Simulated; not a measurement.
# Y3N3Mg3, a composed functional: a self-consistent calculation at fixed positions

Program: an electronic-structure code (development build), plane waves with its own PAW datasets. The cell is a known structure type with other elements put in, then strained and with its atoms displaced. It was generated, and needn't be a real material.

## Input

Lengths are in Å, energies in eV and positions fractional. Keys for the starting density, mixing and convergence are left out.

```yaml
crystal:
  lattice:
    - [3.587704, 6.013893, 0.045693]
    - [-3.533972, 5.982871, 0.010876]
    - [0.021174, 0.019862, 4.175006]
  atoms:
    - { symbol: "Y", position: [0.580795, 0.429416, 0.503764] }
    - { symbol: "Y", position: [0.428703, 0.989438, 0.497986] }
    - { symbol: "Y", position: [0.003972, 0.574804, 0.512859] }
    - { symbol: "N", position: [0.334086, 0.327878, 0.008584] }
    - { symbol: "N", position: [0.673784, 0.662193, 0.996338] }
    - { symbol: "N", position: [0.992923, 0.993783, 0.499442] }
    - { symbol: Mg, position: [0.248652, 0.75417, 0.008867] }
    - { symbol: Mg, position: [0.751967, 0.006481, 0.996779] }
    - { symbol: Mg, position: [0.986938, 0.242336, 0.99417] }
kpoints:
  mp_grid: { grid: [2, 2, 3], shift: [0, 0, 0] }
magnetization:
  spin_polarized: false
scf:
  occupations: { method: fermi_dirac }
hamiltonian:
  pseudopotentials: { kind: paw }
  xc: { exchange: pbe, correlation: pbe, exx: { coeff: 0.25 } }
basis:
  ecutwfc: 420
```

## Result

The hybrid ran on the mesh above. Its free energy and density were then corrected to a 3×3×4 mesh, by adding the change that a PBE run showed between the two meshes.

- Free energy: -18473.2580 eV per cell, -2052.5842 eV per atom (its zero depends on the PAW datasets)
- Valence electrons: 78
- k-points at the start of the run: 8
- Spin: not polarised

Electrons near each atom are the smooth valence density's integral over a sphere (radii in Å: Y 1.40, N 1.02, Mg 1.40). The spheres may overlap, only waves up to 11 Å⁻¹ are summed, and the values aren't ionic charges.

| Atom | Electrons |
|---|---|
| Y 1 | 8.75 |
| Y 2 | 8.72 |
| Y 3 | 8.71 |
| N 4 | 4.44 |
| N 5 | 4.47 |
| N 6 | 4.39 |
| Mg 7 | 8.92 |
| Mg 8 | 8.91 |
| Mg 9 | 8.91 |

Long-wave Fourier components of the smooth valence density, as its integral over the cell times exp(-iG·r), in electrons:

| h k l | d, Å | Re | Im |
|---|---|---|---|
| 1 0 0 | 6.147 | 2.43 | 1.29 |
| 0 1 0 | 6.100 | 2.61 | 0.45 |
| 1 1 0 | 5.998 | 3.86 | -0.48 |
| 0 0 1 | 4.175 | 7.27 | 0.52 |
| 1 -1 0 | 3.561 | -4.37 | 4.51 |
| 2 1 0 | 3.500 | -1.50 | -2.74 |
| 1 0 1 | 3.475 | 3.90 | 1.17 |
| 1 2 0 | 3.474 | -2.17 | 3.87 |
| 0 1 -1 | 3.451 | 4.95 | -0.70 |
| 1 1 1 | 3.442 | 5.67 | -0.47 |
| 0 1 1 | 3.439 | 5.53 | -1.60 |
| 1 0 -1 | 3.432 | 5.72 | -0.36 |
| 1 1 -1 | 3.411 | 5.38 | 0.61 |
| 2 0 0 | 3.074 | 3.78 | 1.17 |

This state isn't known to be the ground state.
